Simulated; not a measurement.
# Sn2Se4LuRb, PBEsol: a self-consistent calculation at fixed positions

Program: an electronic-structure code (development build), plane waves with its own PAW datasets. The cell is a stack of two films. It was generated, and needn't be a real material.

## Input

Lengths are in Å, energies in eV and positions fractional. Keys for the starting density, mixing and convergence are left out.

```yaml
crystal:
  lattice:
    - [4.198331, -0.029889, -0.004105]
    - [-2.12505, 3.646005, 0.021552]
    - [-0.014923, 0.081848, 15.306499]
  atoms:
    - { symbol: Sn, position: [0.8535, 0.460292, 0.175894] }
    - { symbol: Sn, position: [0.497713, 0.803177, 0.417086] }
    - { symbol: Se, position: [0.491653, 0.799243, 0.055824] }
    - { symbol: Se, position: [0.223491, 0.105086, 0.302248] }
    - { symbol: Se, position: [0.671505, 0.939282, 0.623616] }
    - { symbol: Se, position: [0.091163, 0.658723, 0.934562] }
    - { symbol: Lu, position: [0.973366, 0.635992, 0.517808] }
    - { symbol: Rb, position: [0.371603, 0.333879, 0.766252] }
kpoints:
  mp_grid: { grid: [5, 5, 2], shift: [0.5, 0.0, 0.5] }
magnetization:
  spin_polarized: false
scf:
  occupations: { method: fermi_dirac, width: 0.1018 }
  lower_state_search: "off"
hamiltonian:
  pseudopotentials: { kind: paw }
  xc: pbesol
basis:
  ecutwfc: 420
```

## Result

- Free energy: -51426.9720 eV per cell, -6428.3715 eV per atom (its zero depends on the PAW datasets)
- Energy extrapolated to zero smearing: -51426.8831 eV per cell
- Valence electrons: 126
- k-points at the start of the run: 25
- Spin: not polarised

Electrons near each atom are the smooth valence density's integral over a sphere (radii in Å: Sn 1.40, Se 1.40, Lu 1.40, Rb 1.40). The spheres may overlap, only waves up to 11 Å⁻¹ are summed, and the values aren't ionic charges.

| Atom | Electrons |
|---|---|
| Sn 1 | 12.00 |
| Sn 2 | 12.42 |
| Se 3 | 14.85 |
| Se 4 | 14.87 |
| Se 5 | 15.09 |
| Se 6 | 14.89 |
| Lu 7 | 23.03 |
| Rb 8 | 7.48 |

Long-wave Fourier components of the smooth valence density, as its integral over the cell times exp(-iG·r), in electrons:

| h k l | d, Å | Re | Im |
|---|---|---|---|
| 0 0 1 | 15.306 | -16.3 | -10.6 |
| 0 0 2 | 7.653 | 24.1 | -7.25 |
| 0 0 3 | 5.102 | -0.82 | 10.3 |
| 0 0 4 | 3.826 | 6.57 | -4.74 |
| 1 -1 0 | 3.657 | -23.2 | -4.11 |
| 0 1 0 | 3.631 | -2.96 | 35.1 |
| 1 0 0 | 3.612 | 5.67 | -1.77 |
| 1 -1 -1 | 3.562 | 2.07 | 5.98 |
| 1 -1 1 | 3.551 | -14.3 | 5.23 |
| 0 1 1 | 3.541 | -13.3 | -6.49 |
| 0 1 -1 | 3.524 | -3.02 | -1.83 |
| 1 0 1 | 3.518 | -13.1 | -9.93 |
| 1 0 -1 | 3.513 | -0.21 | -10.7 |
| 1 -1 -2 | 3.309 | -40.0 | -2.50 |

This state isn't known to be the ground state.
